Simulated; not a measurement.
# CaCoO3, r2SCAN0: a self-consistent calculation at fixed positions

Program: an electronic-structure code (development build), plane waves with its own PAW datasets. The cell is a known structure type with other elements put in, at an estimated volume. It was generated, and needn't be a real material.

## Input

Lengths are in Å, energies in eV and positions fractional. Keys for the starting density, mixing and convergence are left out.

```yaml
crystal:
  lattice:
    - [3.907128, 0.0, 0.0]
    - [0.0, 3.907128, 0.0]
    - [0.0, 0.0, 3.907128]
  atoms:
    - { symbol: Ca, position: [0.0, 0.0, 0.0], spin: 0.0 }
    - { symbol: Co, position: [0.5, 0.5, 0.5], spin: 3.0 }
    - { symbol: O, position: [0.5, 0.5, 0.0], spin: 0.0 }
    - { symbol: O, position: [0.0, 0.5, 0.5], spin: 0.0 }
    - { symbol: O, position: [0.5, 0.0, 0.5], spin: 0.0 }
kpoints:
  mp_grid: { grid: [5, 5, 5], shift: [0, 0, 0] }
magnetization:
  spin_polarized: true
scf:
  occupations: { method: fermi_dirac }
hamiltonian:
  pseudopotentials: { kind: paw }
  xc: r2scan0
basis:
  ecutwfc: 500
```

## Result

- Free energy: -8655.7282 eV per cell, -1731.1456 eV per atom (its zero depends on the PAW datasets)
- Energy extrapolated to zero smearing: -8655.7230 eV per cell
- Valence electrons: 45
- k-points at the start of the run: 10
- Spin: collinear
- Total spin moment of the cell: about 3.0 μB

Electrons near each atom are the smooth valence density's integral over a sphere (radii in Å: Ca 1.40, Co 1.39, O 0.95). The spheres may overlap, only waves up to 11 Å⁻¹ are summed, and the values aren't ionic charges. The spin moments are the program's own, from other spheres that don't overlap.

| Atom | Electrons | Spin moment, μB |
|---|---|---|
| Ca 1 | 8.24 | 0.00 |
| Co 2 | 17.07 | 2.90 |
| O 3 | 5.68 | 0.17 |
| O 4 | 5.66 | -0.10 |
| O 5 | 5.66 | -0.10 |

Long-wave Fourier components of the smooth valence density, as the integral over the cell of the density times exp(-iG·r), in electrons:

| h k l | d, Å | Re | Im |
|---|---|---|---|
| 0 0 1 | 3.907 | -12.1 | 0.00 |
| 0 1 0 | 3.907 | -12.0 | 0.00 |
| 1 0 0 | 3.907 | -12.0 | 0.00 |
| 0 1 1 | 2.763 | 12.5 | 0.00 |
| 0 1 -1 | 2.763 | 12.5 | 0.00 |
| 1 0 1 | 2.763 | 12.5 | 0.00 |
| 1 0 -1 | 2.763 | 12.5 | 0.00 |
| 1 1 0 | 2.763 | 12.5 | 0.00 |
| 1 -1 0 | 2.763 | 12.5 | 0.00 |
| 1 1 1 | 2.256 | 4.42 | 0.00 |
| 1 1 -1 | 2.256 | 4.42 | 0.00 |
| 1 -1 1 | 2.256 | 4.42 | 0.00 |
| 1 -1 -1 | 2.256 | 4.42 | 0.00 |
| 0 0 2 | 1.954 | 21.5 | 0.00 |

This state isn't known to be the ground state. A hybrid can settle in a wrong state on a partly filled d or f shell, so these values are doubtful.
